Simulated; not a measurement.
# K4H4Pt4, r2SCAN: a self-consistent calculation at fixed positions

Program: an electronic-structure code (development build), plane waves with its own PAW datasets. The cell is a known structure type with other elements put in, at an estimated volume. It was generated, and needn't be a real material.

## Input

Lengths are in Å, energies in eV and positions fractional. Keys for the starting density, mixing and convergence are left out.

```yaml
crystal:
  lattice:
    - [6.145635, 0.0, 0.0]
    - [0.0, 4.104031, 0.0]
    - [-2.79705, 0.0, 7.537143]
  atoms:
    - { symbol: K, position: [0.764, 0.257, 0.059] }
    - { symbol: K, position: [0.736, 0.757, 0.441] }
    - { symbol: K, position: [0.236, 0.743, 0.941] }
    - { symbol: K, position: [0.264, 0.243, 0.559] }
    - { symbol: H, position: [0.306, 0.139, 0.237] }
    - { symbol: H, position: [0.194, 0.639, 0.263] }
    - { symbol: H, position: [0.694, 0.861, 0.763] }
    - { symbol: H, position: [0.806, 0.361, 0.737] }
    - { symbol: Pt, position: [0.445, 0.264, 0.211] }
    - { symbol: Pt, position: [0.055, 0.764, 0.289] }
    - { symbol: Pt, position: [0.555, 0.736, 0.789] }
    - { symbol: Pt, position: [0.945, 0.236, 0.711] }
kpoints:
  mp_grid: { grid: [3, 5, 3], shift: [0.5, 0.5, 0.5] }
magnetization:
  spin_polarized: false
scf:
  occupations: { method: fermi_dirac, width: 0.0181 }
  lower_state_search: "off"
hamiltonian:
  pseudopotentials: { kind: paw }
  xc: r2scan
basis:
  ecutwfc: 500
```

## Result

- Free energy: -56355.8278 eV per cell, -4696.3190 eV per atom (its zero depends on the PAW datasets)
- Energy extrapolated to zero smearing: -56355.8278 eV per cell
- Valence electrons: 112
- k-points at the start of the run: 15
- Spin: not polarised

Electrons near each atom are the smooth valence density's integral over a sphere (radii in Å: K 1.40, H 0.66, Pt 1.40). The spheres may overlap, only waves up to 11 Å⁻¹ are summed, and the values aren't ionic charges.

| Atom | Electrons |
|---|---|
| K 1 | 8.08 |
| K 2 | 8.08 |
| K 3 | 8.08 |
| K 4 | 8.08 |
| H 5 | 1.77 |
| H 6 | 1.77 |
| H 7 | 1.77 |
| H 8 | 1.77 |
| Pt 9 | 17.65 |
| Pt 10 | 17.65 |
| Pt 11 | 17.65 |
| Pt 12 | 17.65 |

Long-wave Fourier components of the smooth valence density, as its integral over the cell times exp(-iG·r), in electrons:

| h k l | d, Å | Re | Im |
|---|---|---|---|
| 1 0 -1 | 5.616 | 1.49 | 0.00 |
| 1 0 1 | 3.961 | -22.2 | 0.00 |
| 0 0 2 | 3.769 | -31.3 | 0.00 |
| 0 1 1 | 3.604 | -1.69 | 0.00 |
| 0 1 -1 | 3.604 | -1.69 | 0.00 |
| 1 1 0 | 3.343 | 2.83 | 0.00 |
| 1 -1 0 | 3.343 | 2.83 | 0.00 |
| 1 1 -1 | 3.314 | -27.4 | 0.00 |
| 1 -1 -1 | 3.314 | 27.4 | 0.00 |
| 2 0 0 | 2.881 | 11.5 | 0.00 |
| 1 1 1 | 2.850 | 52.2 | 0.00 |
| 1 -1 1 | 2.850 | -52.2 | 0.00 |
| 2 0 -2 | 2.808 | -55.3 | 0.00 |
| 1 1 -2 | 2.797 | -2.12 | 0.00 |

This state isn't known to be the ground state.
